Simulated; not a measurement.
# Ca2Ir2O6, a composed functional: a self-consistent calculation at fixed positions

Program: an electronic-structure code (development build), plane waves with its own PAW datasets. The cell matches entry 9010354 of the Crystallography Open Database, at 0.988 times its volume per atom.

## Input

Lengths are in Å, energies in eV and positions fractional. Keys for the starting density, mixing and convergence are left out.

```yaml
crystal:
  lattice:
    - [1.56071735, 4.91722661, 0.0]
    - [1.56071735, -4.91722661, 0.0]
    - [0.0, 0.0, -7.26472572]
  atoms:
    - { symbol: Ca, position: [0.25019, 0.74981, 0.75] }
    - { symbol: Ca, position: [0.74981, 0.25019, 0.25] }
    - { symbol: Ir, position: [0.0, 0.0, 0.0] }
    - { symbol: Ir, position: [0.0, 0.0, 0.5] }
    - { symbol: O, position: [0.92541, 0.07459, 0.75] }
    - { symbol: O, position: [0.07459, 0.92541, 0.25] }
    - { symbol: O, position: [0.62692, 0.37308, 0.94936] }
    - { symbol: O, position: [0.37308, 0.62692, 0.44936] }
    - { symbol: O, position: [0.37308, 0.62692, 0.05064] }
    - { symbol: O, position: [0.62692, 0.37308, 0.55064] }
kpoints:
  mp_grid: { grid: [6, 6, 3], shift: [0.0, 0.0, 0.0] }
magnetization:
  spin_polarized: false
scf:
  occupations: { method: fermi_dirac, width: 0.0844 }
  lower_state_search: "off"
hamiltonian:
  pseudopotentials: { kind: paw }
  xc: { exchange: r2scan, correlation: pbe }
basis:
  ecutwfc: 500
```

## Result

- Free energy: -30952.4320 eV per cell, -3095.2432 eV per atom (its zero depends on the PAW datasets)
- Energy extrapolated to zero smearing: -30952.3605 eV per cell
- Valence electrons: 90
- k-points at the start of the run: 26
- Spin: not polarised

Electrons near each atom are the smooth valence density's integral over a sphere (radii in Å: Ca 1.40, Ir 1.40, O 0.95). The spheres may overlap, only waves up to 11 Å⁻¹ are summed, and the values aren't ionic charges.

| Atom | Electrons |
|---|---|
| Ca 1 | 8.61 |
| Ca 2 | 8.61 |
| Ir 3 | 16.51 |
| Ir 4 | 16.51 |
| O 5 | 5.83 |
| O 6 | 5.83 |
| O 7 | 5.77 |
| O 8 | 5.77 |
| O 9 | 5.77 |
| O 10 | 5.77 |

Long-wave Fourier components of the smooth valence density, as its integral over the cell times exp(-iG·r), in electrons:

| h k l | d, Å | Re | Im |
|---|---|---|---|
| 1 -1 0 | 4.917 | 17.5 | 0.00 |
| 1 -1 1 | 4.072 | -1.85 | 0.00 |
| 1 -1 -1 | 4.072 | 1.85 | 0.00 |
| 0 0 2 | 3.632 | 15.9 | 0.00 |
| 0 1 0 | 2.975 | 14.9 | 0.00 |
| 1 0 0 | 2.975 | 14.9 | 0.00 |
| 1 -1 2 | 2.922 | 24.4 | 0.00 |
| 1 -1 -2 | 2.922 | 24.4 | 0.00 |
| 0 1 1 | 2.753 | -2.81 | 0.00 |
| 0 1 -1 | 2.753 | 2.81 | 0.00 |
| 1 0 1 | 2.753 | 2.81 | 0.00 |
| 1 0 -1 | 2.753 | -2.81 | 0.00 |
| 2 -2 0 | 2.459 | 7.16 | 0.00 |
| 2 -2 1 | 2.329 | -7.01 | 0.00 |

This state isn't known to be the ground state.
